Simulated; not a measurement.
# Sb4V2O10, a composed functional +U: a self-consistent calculation at fixed positions

Program: an electronic-structure code (development build), plane waves with its own PAW datasets. The cell matches entry 9004154 of the Crystallography Open Database, at 1.000 times its volume per atom.

## Input

Lengths are in Å, energies in eV and positions fractional. Keys for the starting density, mixing and convergence are left out.

```yaml
crystal:
  lattice:
    - [8.9945, 2.3962, 0.0]
    - [8.9945, -2.3962, 0.0]
    - [0.4937, 0.0, -5.4778]
  atoms:
    - { symbol: Sb, position: [0.88154, 0.44098, 0.8486], spin: 0.0 }
    - { symbol: Sb, position: [0.55902, 0.11846, 0.6514], spin: 0.0 }
    - { symbol: Sb, position: [0.11846, 0.55902, 0.1514], spin: 0.0 }
    - { symbol: Sb, position: [0.44098, 0.88154, 0.3486], spin: 0.0 }
    - { symbol: V, position: [0.37157, 0.62843, 0.75], spin: 2.0 }
    - { symbol: V, position: [0.62843, 0.37157, 0.25], spin: -2.0 }
    - { symbol: O, position: [0.0412, 0.9588, 0.75], spin: 0.0 }
    - { symbol: O, position: [0.9588, 0.0412, 0.25], spin: 0.0 }
    - { symbol: O, position: [0.5673, 0.5761, 0.978], spin: 0.0 }
    - { symbol: O, position: [0.4239, 0.4327, 0.522], spin: 0.0 }
    - { symbol: O, position: [0.4327, 0.4239, 0.022], spin: 0.0 }
    - { symbol: O, position: [0.5761, 0.5673, 0.478], spin: 0.0 }
    - { symbol: O, position: [0.6204, 0.792, 0.6488], spin: 0.0 }
    - { symbol: O, position: [0.208, 0.3796, 0.8512], spin: 0.0 }
    - { symbol: O, position: [0.3796, 0.208, 0.3512], spin: 0.0 }
    - { symbol: O, position: [0.792, 0.6204, 0.1488], spin: 0.0 }
kpoints:
  mp_grid: { grid: [4, 4, 4], shift: [0.0, 0.0, 0.0] }
magnetization:
  spin_polarized: true
scf:
  occupations: { method: fermi_dirac }
hamiltonian:
  pseudopotentials: { kind: paw }
  xc: { exchange: { slater: 0.85, rpbe: 0.15 }, correlation: pbe }
  hubbard: { projectors: atomic, sites: [{ species: V, l: d, u_eff: 5.36 }] }
basis:
  ecutwfc: 420
```

## Result

- Free energy: -36434.1880 eV per cell, -2277.1367 eV per atom (its zero depends on the PAW datasets)
- Energy extrapolated to zero smearing: -36434.1880 eV per cell
- Valence electrons: 146
- k-points at the start of the run: 24
- Spin: collinear
- Total spin moment of the cell: about 0.0 μB

Electrons near each atom are the smooth valence density's integral over a sphere (radii in Å: Sb 1.40, V 1.40, O 0.95). The spheres may overlap, only waves up to 11 Å⁻¹ are summed, and the values aren't ionic charges. The spin moments are the program's own, from other spheres that don't overlap.

| Atom | Electrons | Spin moment, μB |
|---|---|---|
| Sb 1 | 13.36 | 0.00 |
| Sb 2 | 13.36 | 0.00 |
| Sb 3 | 13.36 | 0.00 |
| Sb 4 | 13.36 | 0.00 |
| V 5 | 13.88 | 0.71 |
| V 6 | 13.88 | -0.71 |
| O 7 | 5.68 | -0.13 |
| O 8 | 5.68 | 0.13 |
| O 9 | 5.72 | 0.00 |
| O 10 | 5.72 | 0.00 |
| O 11 | 5.72 | 0.00 |
| O 12 | 5.72 | 0.00 |
| O 13 | 5.69 | 0.00 |
| O 14 | 5.69 | 0.00 |
| O 15 | 5.69 | 0.00 |
| O 16 | 5.69 | 0.00 |

Long-wave Fourier components of the smooth valence density, as its integral over the cell times exp(-iG·r), in electrons:

| h k l | d, Å | Re | Im |
|---|---|---|---|
| 1 1 0 | 8.958 | 6.25 | 0.00 |
| 0 1 0 | 4.630 | -32.4 | 0.00 |
| 1 0 0 | 4.630 | -32.4 | 0.00 |
| 2 2 0 | 4.479 | 8.04 | 0.00 |
| 1 2 0 | 3.738 | 12.1 | 0.00 |
| 2 1 0 | 3.738 | 12.1 | 0.00 |
| 0 1 1 | 3.577 | -25.8 | 0.00 |
| 1 0 1 | 3.577 | 25.8 | 0.00 |
| 0 1 -1 | 3.496 | -23.0 | 0.00 |
| 1 0 -1 | 3.496 | 23.0 | 0.00 |
| 1 2 1 | 3.171 | -36.1 | 0.00 |
| 2 1 1 | 3.171 | 36.1 | 0.00 |
| 1 2 -1 | 3.010 | 38.9 | 0.00 |
| 2 1 -1 | 3.010 | -38.9 | 0.00 |

This state isn't known to be the ground state.
